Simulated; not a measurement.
# CuRbF6, RPBE: a self-consistent calculation at fixed positions

Program: an electronic-structure code (development build), plane waves with its own PAW datasets. The cell is a known structure type with other elements put in, then strained and with its atoms displaced. It was generated, and needn't be a real material.

## Input

Lengths are in Å, energies in eV and positions fractional. Keys for the starting density, mixing and convergence are left out.

```yaml
crystal:
  lattice:
    - [3.605947, 2.087559, 2.530897]
    - [-3.631397, 2.157945, 2.508627]
    - [0.048231, -4.169866, 2.455719]
  atoms:
    - { symbol: Cu, position: [0.025165, 0.049553, 0.006293] }
    - { symbol: Rb, position: [0.517889, 0.531888, 0.477377] }
    - { symbol: F, position: [0.714073, 0.775071, 0.120226] }
    - { symbol: F, position: [0.104404, 0.73016, 0.825935] }
    - { symbol: F, position: [0.798888, 0.104962, 0.735649] }
    - { symbol: F, position: [0.300057, 0.174647, 0.890077] }
    - { symbol: F, position: [0.898027, 0.294427, 0.200888] }
    - { symbol: F, position: [0.220155, 0.931925, 0.264604] }
kpoints:
  mp_grid: { grid: [4, 4, 4], shift: [0.0, 0.0, 0.0] }
magnetization:
  spin_polarized: false
scf:
  occupations: { method: fermi_dirac }
  lower_state_search: "off"
hamiltonian:
  pseudopotentials: { kind: paw }
  xc: rpbe
basis:
  ecutwfc: 420
```

## Result

- Free energy: -14759.7756 eV per cell, -1844.9720 eV per atom (its zero depends on the PAW datasets)
- Energy extrapolated to zero smearing: -14759.7332 eV per cell
- Valence electrons: 70
- k-points at the start of the run: 36
- Spin: not polarised

Electrons near each atom are the smooth valence density's integral over a sphere (radii in Å: Cu 1.40, Rb 1.40, F 0.96). The spheres may overlap, only waves up to 11 Å⁻¹ are summed, and the values aren't ionic charges.

| Atom | Electrons |
|---|---|
| Cu 1 | 22.36 |
| Rb 2 | 7.50 |
| F 3 | 6.57 |
| F 4 | 6.63 |
| F 5 | 6.70 |
| F 6 | 6.77 |
| F 7 | 6.76 |
| F 8 | 6.71 |

Long-wave Fourier components of the smooth valence density, as its integral over the cell times exp(-iG·r), in electrons:

| h k l | d, Å | Re | Im |
|---|---|---|---|
| 0 1 0 | 4.845 | 21.7 | -4.14 |
| 1 0 0 | 4.824 | 19.9 | -1.94 |
| 0 0 1 | 4.771 | 23.4 | -2.28 |
| 0 1 -1 | 3.660 | 17.8 | -5.78 |
| 1 -1 0 | 3.618 | 17.5 | -0.01 |
| 1 0 -1 | 3.598 | 18.2 | -3.82 |
| 1 1 0 | 3.248 | 18.9 | -11.1 |
| 1 0 1 | 3.217 | 22.2 | -3.28 |
| 0 1 1 | 3.188 | 21.6 | -2.82 |
| 1 1 -1 | 2.922 | 18.1 | -6.53 |
| 1 -1 1 | 2.909 | 13.6 | -2.37 |
| 1 -1 -1 | 2.857 | 13.2 | 1.51 |
| 1 1 1 | 2.498 | -12.4 | -3.92 |
| 0 2 0 | 2.423 | 1.42 | -10.6 |

This state isn't known to be the ground state.
